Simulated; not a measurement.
# Nd2Mn4Si4, PBE: a self-consistent calculation at fixed positions

Program: an electronic-structure code (development build), plane waves with its own PAW datasets. The cell is disordered. It was generated, and needn't be a real material.

## Input

Lengths are in Å, energies in eV and positions fractional. Keys for the starting density, mixing and convergence are left out.

```yaml
crystal:
  lattice:
    - [4.323259, 0.044342, -0.353378]
    - [-0.087923, 7.056999, -0.410793]
    - [-0.319247, -0.240925, 5.594984]
  atoms:
    - { symbol: Nd, position: [0.480624, 0.2719, 0.659652] }
    - { symbol: Nd, position: [0.700985, 0.733218, 0.045733] }
    - { symbol: Mn, position: [0.17275, 0.92541, 0.743242] }
    - { symbol: Mn, position: [0.827603, 0.39653, 0.300605] }
    - { symbol: Mn, position: [0.377714, 0.172773, 0.140565] }
    - { symbol: Mn, position: [0.450734, 0.676363, 0.496751] }
    - { symbol: Si, position: [0.005693, 0.066908, 0.382362] }
    - { symbol: Si, position: [0.997517, 0.506956, 0.729649] }
    - { symbol: Si, position: [0.237178, 0.494244, 0.107457] }
    - { symbol: Si, position: [0.854313, 0.097819, 0.997341] }
kpoints:
  mp_grid: { grid: [4, 3, 3], shift: [0.5, 0.5, 0.5] }
magnetization:
  spin_polarized: false
scf:
  occupations: { method: fermi_dirac }
  lower_state_search: "off"
hamiltonian:
  pseudopotentials: { kind: paw }
  xc: pbe
basis:
  ecutwfc: 420
```

## Result

- Free energy: -32795.4129 eV per cell, -3279.5413 eV per atom (its zero depends on the PAW datasets)
- Energy extrapolated to zero smearing: -32794.8521 eV per cell
- Valence electrons: 104
- k-points at the start of the run: 18
- Spin: not polarised

Electrons near each atom are the smooth valence density's integral over a sphere (radii in Å: Nd 1.40, Mn 1.40, Si 1.40). The spheres may overlap, only waves up to 11 Å⁻¹ are summed, and the values aren't ionic charges.

| Atom | Electrons |
|---|---|
| Nd 1 | 11.82 |
| Nd 2 | 11.77 |
| Mn 3 | 14.51 |
| Mn 4 | 14.75 |
| Mn 5 | 14.92 |
| Mn 6 | 14.28 |
| Si 7 | 3.68 |
| Si 8 | 3.62 |
| Si 9 | 3.83 |
| Si 10 | 3.95 |

Long-wave Fourier components of the smooth valence density, as its integral over the cell times exp(-iG·r), in electrons:

| h k l | d, Å | Re | Im |
|---|---|---|---|
| 0 1 0 | 7.034 | -2.15 | -5.12 |
| 0 0 1 | 5.527 | -2.44 | -4.61 |
| 0 1 -1 | 4.575 | 21.9 | -15.8 |
| 1 0 0 | 4.296 | -15.3 | -5.13 |
| 0 1 1 | 4.147 | -0.88 | 10.3 |
| 1 -1 0 | 3.685 | 4.79 | -18.5 |
| 1 1 0 | 3.647 | 2.29 | -16.4 |
| 1 0 -1 | 3.646 | -10.1 | 2.47 |
| 0 2 0 | 3.517 | -13.8 | -0.61 |
| 1 1 -1 | 3.315 | -13.3 | -6.14 |
| 1 0 1 | 3.184 | 19.5 | 4.44 |
| 1 -1 -1 | 3.164 | 2.31 | -13.1 |
| 0 2 -1 | 3.112 | 7.38 | -8.17 |
| 1 -1 1 | 2.976 | 13.1 | -3.72 |

This state isn't known to be the ground state.
